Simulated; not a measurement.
# Cu2Ag2S2, r2SCAN: a self-consistent calculation at fixed positions

Program: an electronic-structure code (development build), plane waves with its own PAW datasets. The cell is a known structure type with other elements put in, at an estimated volume. It was generated, and needn't be a real material.

## Input

Lengths are in Å, energies in eV and positions fractional. Keys for the starting density, mixing and convergence are left out.

```yaml
crystal:
  lattice:
    - [4.050003, 0.0, 0.0]
    - [0.0, 4.015472, 0.0]
    - [0.0, 0.0, 6.225461]
  atoms:
    - { symbol: Cu, position: [0.25, 0.75, 0.105] }
    - { symbol: Cu, position: [0.75, 0.25, 0.895] }
    - { symbol: Ag, position: [0.25, 0.25, 0.449] }
    - { symbol: Ag, position: [0.75, 0.75, 0.551] }
    - { symbol: S, position: [0.25, 0.25, 0.873] }
    - { symbol: S, position: [0.75, 0.75, 0.127] }
kpoints:
  mp_grid: { grid: [5, 5, 3], shift: [0.0, 0.5, 0.0] }
magnetization:
  spin_polarized: false
scf:
  occupations: { method: fermi_dirac, width: 0.0577 }
  lower_state_search: "off"
hamiltonian:
  pseudopotentials: { kind: paw }
  xc: r2scan
basis:
  ecutwfc: 500
```

## Result

- Free energy: -30280.5242 eV per cell, -5046.7540 eV per atom (its zero depends on the PAW datasets)
- Energy extrapolated to zero smearing: -30280.5129 eV per cell
- Valence electrons: 88
- k-points at the start of the run: 18
- Spin: not polarised

Electrons near each atom are the smooth valence density's integral over a sphere (radii in Å: Cu 1.40, Ag 1.40, S 1.32). The spheres may overlap, only waves up to 11 Å⁻¹ are summed, and the values aren't ionic charges.

| Atom | Electrons |
|---|---|
| Cu 1 | 19.18 |
| Cu 2 | 19.18 |
| Ag 3 | 17.90 |
| Ag 4 | 17.90 |
| S 5 | 5.81 |
| S 6 | 5.81 |

Long-wave Fourier components of the smooth valence density, as the integral over the cell of the density times exp(-iG·r), in electrons:

| h k l | d, Å | Re | Im |
|---|---|---|---|
| 0 0 1 | 6.226 | 2.46 | 0.00 |
| 1 0 1 | 3.395 | -22.8 | 0.00 |
| 1 0 -1 | 3.395 | 22.8 | 0.00 |
| 0 1 1 | 3.374 | 14.7 | 0.00 |
| 0 1 -1 | 3.374 | -14.7 | 0.00 |
| 0 0 2 | 3.113 | 28.0 | 0.00 |
| 1 1 0 | 2.852 | -0.64 | 0.00 |
| 1 -1 0 | 2.852 | 0.64 | 0.00 |
| 1 1 1 | 2.592 | 40.0 | 0.00 |
| 1 1 -1 | 2.592 | 40.0 | 0.00 |
| 1 -1 1 | 2.592 | -40.0 | 0.00 |
| 1 -1 -1 | 2.592 | -40.0 | 0.00 |
| 1 0 2 | 2.468 | -9.20 | 0.00 |
| 1 0 -2 | 2.468 | 9.20 | 0.00 |

This state isn't known to be the ground state.
